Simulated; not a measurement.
# EuSi4, PBE: a self-consistent calculation at fixed positions

Program: an electronic-structure code (development build), plane waves with its own PAW datasets. The cell is a known structure type with other elements put in, then strained and with its atoms displaced. It was generated, and needn't be a real material.

## Input

Lengths are in Å, energies in eV and positions fractional. Keys for the starting density, mixing and convergence are left out.

```yaml
crystal:
  lattice:
    - [0.007137, 3.915625, -0.032904]
    - [3.979826, 0.007137, -0.000801]
    - [1.994474, 2.0022, -4.98948]
  atoms:
    - { symbol: Eu, position: [0.048797, 0.969141, 0.022803] }
    - { symbol: Si, position: [0.35335, 0.379307, 0.319938] }
    - { symbol: Si, position: [0.640177, 0.769033, 0.746681] }
    - { symbol: Si, position: [0.781909, 0.272488, 0.528074] }
    - { symbol: Si, position: [0.277789, 0.777597, 0.493284] }
kpoints:
  mp_grid: { grid: [5, 5, 4], shift: [0.5, 0.5, 0.5] }
magnetization:
  spin_polarized: false
scf:
  occupations: { method: fermi_dirac }
  lower_state_search: "off"
hamiltonian:
  pseudopotentials: { kind: paw }
  xc: pbe
basis:
  ecutwfc: 420
```

## Result

- Free energy: -11300.1754 eV per cell, -2260.0351 eV per atom (its zero depends on the PAW datasets)
- Energy extrapolated to zero smearing: -11299.8227 eV per cell
- Valence electrons: 33
- k-points at the start of the run: 50
- Spin: not polarised

Electrons near each atom are the smooth valence density's integral over a sphere (radii in Å: Eu 1.40, Si 1.40). The spheres may overlap, only waves up to 11 Å⁻¹ are summed, and the values aren't ionic charges.

| Atom | Electrons |
|---|---|
| Eu 1 | 14.98 |
| Si 2 | 4.25 |
| Si 3 | 4.16 |
| Si 4 | 4.32 |
| Si 5 | 4.05 |

Long-wave Fourier components of the smooth valence density, as its integral over the cell times exp(-iG·r), in electrons:

| h k l | d, Å | Re | Im |
|---|---|---|---|
| 0 0 1 | 4.972 | 7.03 | -1.32 |
| 0 1 1 | 3.695 | 9.35 | 2.52 |
| 0 1 0 | 3.694 | 10.2 | 2.78 |
| 1 0 1 | 3.664 | 7.59 | -4.46 |
| 1 0 0 | 3.623 | 8.61 | -3.47 |
| 1 1 1 | 2.796 | 8.41 | -2.65 |
| 1 -1 0 | 2.786 | 7.49 | -3.37 |
| 1 0 2 | 2.551 | 8.17 | -5.10 |
| 0 1 2 | 2.547 | 8.44 | -1.49 |
| 0 1 -1 | 2.547 | 8.70 | 2.38 |
| 1 0 -1 | 2.509 | 9.05 | -1.06 |
| 0 0 2 | 2.486 | 7.69 | -1.91 |
| 1 1 2 | 2.450 | 8.13 | -3.51 |
| 1 -1 1 | 2.442 | 6.57 | -5.01 |

This state isn't known to be the ground state.
